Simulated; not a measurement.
# Rb2O4H6, r2SCAN: a self-consistent calculation at fixed positions

Program: an electronic-structure code (development build), plane waves with its own PAW datasets. The cell is a known structure type with other elements put in, at an estimated volume. It was generated, and needn't be a real material.

## Input

Lengths are in Å, energies in eV and positions fractional. Keys for the starting density, mixing and convergence are left out.

```yaml
crystal:
  lattice:
    - [0.0, 4.266308, 0.0]
    - [4.266308, 0.0, 0.0]
    - [2.133154, 2.133154, -7.530391]
  atoms:
    - { symbol: Rb, position: [0.875, 0.125, 0.75] }
    - { symbol: Rb, position: [0.125, 0.875, 0.25] }
    - { symbol: O, position: [0.706, 0.456, 0.088] }
    - { symbol: O, position: [0.456, 0.706, 0.588] }
    - { symbol: O, position: [0.294, 0.544, 0.912] }
    - { symbol: O, position: [0.544, 0.294, 0.412] }
    - { symbol: H, position: [0.625, 0.375, 0.25] }
    - { symbol: H, position: [0.375, 0.625, 0.75] }
    - { symbol: H, position: [0.5, 0.5, 0.0] }
    - { symbol: H, position: [0.5, 0.0, 0.5] }
    - { symbol: H, position: [0.0, 0.5, 0.0] }
    - { symbol: H, position: [0.5, 0.5, 0.5] }
kpoints:
  mp_grid: { grid: [5, 5, 3], shift: [0.0, 0.0, 0.0] }
magnetization:
  spin_polarized: false
scf:
  occupations: { method: fermi_dirac }
  lower_state_search: "off"
hamiltonian:
  pseudopotentials: { kind: paw }
  xc: r2scan
basis:
  ecutwfc: 500
```

## Result

- Free energy: -8929.6323 eV per cell, -744.1360 eV per atom (its zero depends on the PAW datasets)
- Energy extrapolated to zero smearing: -8929.6323 eV per cell
- Valence electrons: 48
- k-points at the start of the run: 24
- Spin: not polarised

Electrons near each atom are the smooth valence density's integral over a sphere (radii in Å: Rb 1.40, O 0.95, H 0.66). The spheres may overlap, only waves up to 11 Å⁻¹ are summed, and the values aren't ionic charges.

| Atom | Electrons |
|---|---|
| Rb 1 | 7.45 |
| Rb 2 | 7.45 |
| O 3 | 5.83 |
| O 4 | 5.83 |
| O 5 | 5.83 |
| O 6 | 5.83 |
| H 7 | 0.80 |
| H 8 | 0.80 |
| H 9 | 0.74 |
| H 10 | 0.74 |
| H 11 | 0.74 |
| H 12 | 0.74 |

Long-wave Fourier components of the smooth valence density, as the integral over the cell of the density times exp(-iG·r), in electrons:

| h k l | d, Å | Re | Im |
|---|---|---|---|
| 0 1 0 | 4.105 | -7.30 | 0.00 |
| 0 1 1 | 4.105 | -7.30 | 0.00 |
| 1 0 0 | 4.105 | -7.30 | 0.00 |
| 1 0 1 | 4.105 | 7.30 | 0.00 |
| 0 0 2 | 3.765 | -0.04 | 0.00 |
| 0 1 2 | 3.251 | -6.14 | 0.00 |
| 0 1 -1 | 3.251 | -6.14 | 0.00 |
| 1 0 2 | 3.251 | -6.14 | 0.00 |
| 1 0 -1 | 3.251 | 6.14 | 0.00 |
| 1 1 0 | 2.800 | 17.7 | 0.00 |
| 1 1 2 | 2.800 | -17.7 | 0.00 |
| 1 -1 1 | 2.800 | -17.7 | 0.00 |
| 1 -1 -1 | 2.800 | 17.7 | 0.00 |
| 0 1 3 | 2.461 | -13.8 | 0.00 |

This state isn't known to be the ground state.
